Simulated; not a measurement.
# Sb2F2O2, PBE: a self-consistent calculation at fixed positions

Program: an electronic-structure code (development build), plane waves with its own PAW datasets. The cell is a known structure type with other elements put in, at an estimated volume. It was generated, and needn't be a real material.

## Input

Lengths are in Å, energies in eV and positions fractional. Keys for the starting density, mixing and convergence are left out.

```yaml
crystal:
  lattice:
    - [3.65894, 0.0, 0.0]
    - [0.0, 3.65894, 0.0]
    - [0.0, 0.0, 6.072904]
  atoms:
    - { symbol: Sb, position: [0.0, 0.5, 0.2077] }
    - { symbol: Sb, position: [0.5, 0.0, 0.7923] }
    - { symbol: F, position: [0.0, 0.5, 0.6524] }
    - { symbol: F, position: [0.5, 0.0, 0.3476] }
    - { symbol: O, position: [0.0, 0.0, 0.0] }
    - { symbol: O, position: [0.5, 0.5, 0.0] }
kpoints:
  mp_grid: { grid: [5, 5, 3], shift: [0.5, 0.5, 0.5] }
magnetization:
  spin_polarized: false
scf:
  occupations: { method: fermi_dirac, width: 0.0443 }
  lower_state_search: "off"
hamiltonian:
  pseudopotentials: { kind: paw }
  xc: pbe
basis:
  ecutwfc: 420
```

## Result

- Free energy: -15719.9255 eV per cell, -2619.9876 eV per atom (its zero depends on the PAW datasets)
- Energy extrapolated to zero smearing: -15719.9255 eV per cell
- Valence electrons: 56
- k-points at the start of the run: 12
- Spin: not polarised

Electrons near each atom are the smooth valence density's integral over a sphere (radii in Å: Sb 1.40, F 0.96, O 0.95). The spheres may overlap, only waves up to 11 Å⁻¹ are summed, and the values aren't ionic charges.

| Atom | Electrons |
|---|---|
| Sb 1 | 12.86 |
| Sb 2 | 12.86 |
| F 3 | 6.65 |
| F 4 | 6.65 |
| O 5 | 5.72 |
| O 6 | 5.72 |

Long-wave Fourier components of the smooth valence density, as the integral over the cell of the density times exp(-iG·r), in electrons:

| h k l | d, Å | Re | Im |
|---|---|---|---|
| 0 0 1 | 6.073 | 10.1 | 0.00 |
| 0 1 1 | 3.134 | 0.00 | 8.31 |
| 0 1 -1 | 3.134 | 0.00 | -8.31 |
| 1 0 1 | 3.134 | 0.00 | -8.31 |
| 1 0 -1 | 3.134 | 0.00 | 8.31 |
| 0 0 2 | 3.037 | -9.96 | 0.00 |
| 1 1 0 | 2.587 | -17.5 | 0.00 |
| 1 -1 0 | 2.587 | -17.5 | 0.00 |
| 1 1 1 | 2.380 | 9.24 | 0.00 |
| 1 1 -1 | 2.380 | 9.24 | 0.00 |
| 1 -1 1 | 2.380 | 9.24 | 0.00 |
| 1 -1 -1 | 2.380 | 9.24 | 0.00 |
| 0 1 2 | 2.337 | 0.00 | 15.7 |
| 0 1 -2 | 2.337 | 0.00 | -15.7 |

This state isn't known to be the ground state.
